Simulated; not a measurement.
# CsF, PBE: a self-consistent calculation at fixed positions

Program: an electronic-structure code (development build), plane waves with its own PAW datasets. The cell is a known structure type with other elements put in, then strained and with its atoms displaced. It was generated, and needn't be a real material.

## Input

Lengths are in Å, energies in eV and positions fractional. Keys for the starting density, mixing and convergence are left out.

```yaml
crystal:
  lattice:
    - [0.015055, 2.898489, 2.847784]
    - [2.860128, -0.011037, 2.873876]
    - [2.87862, 2.943073, -0.029529]
  atoms:
    - { symbol: Cs, position: [0.060871, 0.926233, 0.019247] }
    - { symbol: F, position: [0.414222, 0.481481, 0.51667] }
kpoints:
  mp_grid: { grid: [5, 5, 5], shift: [0.5, 0.5, 0.5] }
magnetization:
  spin_polarized: false
scf:
  occupations: { method: fermi_dirac }
  lower_state_search: "off"
hamiltonian:
  pseudopotentials: { kind: paw }
  xc: pbe
basis:
  ecutwfc: 420
```

## Result

- Free energy: -6481.2673 eV per cell, -3240.6336 eV per atom (its zero depends on the PAW datasets)
- Energy extrapolated to zero smearing: -6481.2673 eV per cell
- Valence electrons: 16
- k-points at the start of the run: 63
- Spin: not polarised

Electrons near each atom are the smooth valence density's integral over a sphere (radii in Å: Cs 1.40, F 0.96). The spheres may overlap, only waves up to 11 Å⁻¹ are summed, and the values aren't ionic charges.

| Atom | Electrons |
|---|---|
| Cs 1 | 6.76 |
| F 2 | 6.71 |

Long-wave Fourier components of the smooth valence density, as the integral over the cell of the density times exp(-iG·r), in electrons:

| h k l | d, Å | Re | Im |
|---|---|---|---|
| 0 0 1 | 3.369 | -2.18 | 0.17 |
| 0 1 0 | 3.341 | -2.56 | 0.94 |
| 1 1 1 | 3.324 | -1.37 | -3.19 |
| 1 0 0 | 3.301 | -1.67 | -4.32 |
| 1 0 1 | 2.926 | 7.54 | 0.94 |
| 1 1 0 | 2.875 | 7.08 | 3.55 |
| 0 1 1 | 2.862 | 8.02 | 0.98 |
| 0 1 -1 | 2.071 | 4.69 | 1.33 |
| 1 1 2 | 2.058 | 4.44 | 1.66 |
| 1 -1 0 | 2.034 | 4.16 | 1.16 |
| 2 1 1 | 2.031 | 2.49 | 3.33 |
| 1 0 -1 | 2.029 | 3.88 | 2.26 |
| 1 2 1 | 2.027 | 3.78 | 2.77 |
| 1 0 2 | 1.773 | -3.16 | -1.23 |

This state isn't known to be the ground state.
